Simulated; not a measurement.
# S6B2Tl6, r2SCAN: a self-consistent calculation at fixed positions

Program: an electronic-structure code (development build), plane waves with its own PAW datasets. The cell is a crystal's, with a point defect. It was generated, and needn't be a real material.

## Input

Lengths are in Å, energies in eV and positions fractional. Keys for the starting density, mixing and convergence are left out.

```yaml
crystal:
  lattice:
    - [5.407271, -0.005948, 0.033429]
    - [-0.010829, 9.75122, -0.086911]
    - [-0.841311, -0.05748, 6.682978]
  atoms:
    - { symbol: S, position: [0.703471, 0.25003, 0.455922] }
    - { symbol: S, position: [0.308906, 0.75093, 0.551448] }
    - { symbol: B, position: [0.257495, 0.084394, 0.168862] }
    - { symbol: S, position: [0.763479, 0.587892, 0.8348] }
    - { symbol: S, position: [0.749514, 0.923851, 0.829058] }
    - { symbol: S, position: [0.238828, 0.423858, 0.163096] }
    - { symbol: Tl, position: [0.728362, 0.560649, 0.336617] }
    - { symbol: Tl, position: [0.25856, 0.05839, 0.663905] }
    - { symbol: Tl, position: [0.260954, 0.443666, 0.669015] }
    - { symbol: Tl, position: [0.726434, 0.94521, 0.332279] }
    - { symbol: Tl, position: [0.809039, 0.245858, 0.973691] }
    - { symbol: Tl, position: [0.189003, 0.750496, 0.020495] }
    - { symbol: B, position: [0.391742, 0.24265, 0.234317] }
    - { symbol: S, position: [0.603382, 0.75002, 0.743348] }
kpoints:
  mp_grid: { grid: [4, 2, 3], shift: [0.5, 0.0, 0.0] }
magnetization:
  spin_polarized: false
scf:
  occupations: { method: fermi_dirac, width: 0.036 }
  lower_state_search: "off"
hamiltonian:
  pseudopotentials: { kind: paw }
  xc: r2scan
basis:
  ecutwfc: 500
```

## Result

- Free energy: -74496.4303 eV per cell, -5321.1736 eV per atom (its zero depends on the PAW datasets)
- Energy extrapolated to zero smearing: -74496.4177 eV per cell
- Valence electrons: 120
- k-points at the start of the run: 12
- Spin: not polarised

Electrons near each atom are the smooth valence density's integral over a sphere (radii in Å: S 1.32, B 1.15, Tl 1.40). The spheres may overlap, only waves up to 11 Å⁻¹ are summed, and the values aren't ionic charges.

| Atom | Electrons |
|---|---|
| S 1 | 5.21 |
| S 2 | 5.55 |
| B 3 | 2.36 |
| S 4 | 5.63 |
| S 5 | 5.56 |
| S 6 | 5.30 |
| Tl 7 | 11.16 |
| Tl 8 | 11.16 |
| Tl 9 | 11.16 |
| Tl 10 | 11.16 |
| Tl 11 | 11.16 |
| Tl 12 | 11.17 |
| B 13 | 2.72 |
| S 14 | 6.46 |

Long-wave Fourier components of the smooth valence density, as the integral over the cell of the density times exp(-iG·r), in electrons:

| h k l | d, Å | Re | Im |
|---|---|---|---|
| 0 1 0 | 9.750 | -1.67 | 4.20 |
| 0 0 1 | 6.687 | -1.21 | 5.28 |
| 0 1 -1 | 5.561 | -0.19 | -1.21 |
| 0 1 1 | 5.470 | -1.78 | 1.78 |
| 1 0 0 | 5.369 | -4.37 | 3.50 |
| 0 2 0 | 4.875 | 2.87 | 0.07 |
| 1 -1 0 | 4.712 | -2.07 | 4.71 |
| 1 1 0 | 4.694 | 0.83 | 0.08 |
| 1 0 -1 | 4.453 | -4.33 | 0.53 |
| 1 1 -1 | 4.063 | 6.36 | 3.62 |
| 1 -1 -1 | 4.038 | -9.26 | -1.29 |
| 0 2 -1 | 3.973 | -20.9 | 2.31 |
| 1 0 1 | 3.963 | 25.7 | 0.10 |
| 0 2 1 | 3.907 | -18.7 | -0.76 |

This state isn't known to be the ground state.
